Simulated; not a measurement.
# O2C2NH5, BLYP: a self-consistent calculation at fixed positions

Program: an electronic-structure code (development build), plane waves with its own PAW datasets. The system is an isolated atom, molecule or cluster in a periodic box.

## Input

Lengths are in Å, energies in eV and positions fractional. Keys for the starting density, mixing and convergence are left out.

```yaml
crystal:
  lattice:
    - [14.146345, 0.0, 0.0]
    - [0.0, 14.813079, 0.0]
    - [0.0, 0.0, 13.159135]
  atoms:
    - { symbol: O, position: [0.551721278, 0.536812984, 0.525094945] }
    - { symbol: C, position: [0.466083918, 0.57267062, 0.497123878] }
    - { symbol: O, position: [0.402656803, 0.499544653, 0.471038312] }
    - { symbol: C, position: [0.543210557, 0.436398288, 0.492277095] }
    - { symbol: "N", position: [0.457731595, 0.433309642, 0.440771856] }
    - { symbol: H, position: [0.4383522, 0.614685509, 0.567135528] }
    - { symbol: H, position: [0.480534459, 0.615466711, 0.432864472] }
    - { symbol: H, position: [0.597343197, 0.427073336, 0.438520953] }
    - { symbol: H, position: [0.547124743, 0.401637203, 0.558048846] }
    - { symbol: H, position: [0.425010562, 0.384533289, 0.475705759] }
kpoints:
  mp_grid: { grid: [1, 1, 1], shift: [0.0, 0.0, 0.0] }
magnetization:
  spin_polarized: false
scf:
  occupations: { method: fermi_dirac, width: 0.0124 }
  lower_state_search: "off"
hamiltonian:
  pseudopotentials: { kind: paw }
  xc: blyp
basis:
  ecutwfc: 420
```

## Result

- Free energy: -2102.5300 eV per cell, -210.2530 eV per atom (its zero depends on the PAW datasets)
- Energy extrapolated to zero smearing: -2102.5300 eV per cell
- Valence electrons: 30
- k-points at the start of the run: 1
- Spin: not polarised

Electrons near each atom are the smooth valence density's integral over a sphere (radii in Å: O 0.95, C 1.06, N 1.02, H 0.66). The spheres may overlap, only waves up to 11 Å⁻¹ are summed, and the values aren't ionic charges.

| Atom | Electrons |
|---|---|
| O 1 | 5.91 |
| C 2 | 4.92 |
| O 3 | 6.08 |
| C 4 | 4.90 |
| N 5 | 5.93 |
| H 6 | 0.79 |
| H 7 | 0.92 |
| H 8 | 0.94 |
| H 9 | 1.00 |
| H 10 | 1.08 |

Long-wave Fourier components of the smooth valence density, as its integral over the cell times exp(-iG·r), in electrons:

| h k l | d, Å | Re | Im |
|---|---|---|---|
| 0 1 0 | 14.813 | -27.2 | -0.72 |
| 1 0 0 | 14.146 | -27.2 | -2.67 |
| 0 0 1 | 13.159 | -28.4 | -2.41 |
| 1 1 0 | 10.231 | 24.8 | 3.06 |
| 1 -1 0 | 10.231 | 24.4 | 1.87 |
| 0 1 1 | 9.838 | 24.7 | 2.79 |
| 0 1 -1 | 9.838 | 26.9 | -1.59 |
| 1 0 1 | 9.635 | 24.5 | 4.60 |
| 1 0 -1 | 9.635 | 27.0 | 0.38 |
| 1 1 1 | 8.077 | -21.3 | -4.52 |
| 1 1 -1 | 8.077 | -25.7 | -1.06 |
| 1 -1 1 | 8.077 | -22.9 | -3.89 |
| 1 -1 -1 | 8.077 | -23.4 | 0.25 |
| 0 2 0 | 7.407 | 20.0 | 1.26 |

This state isn't known to be the ground state.
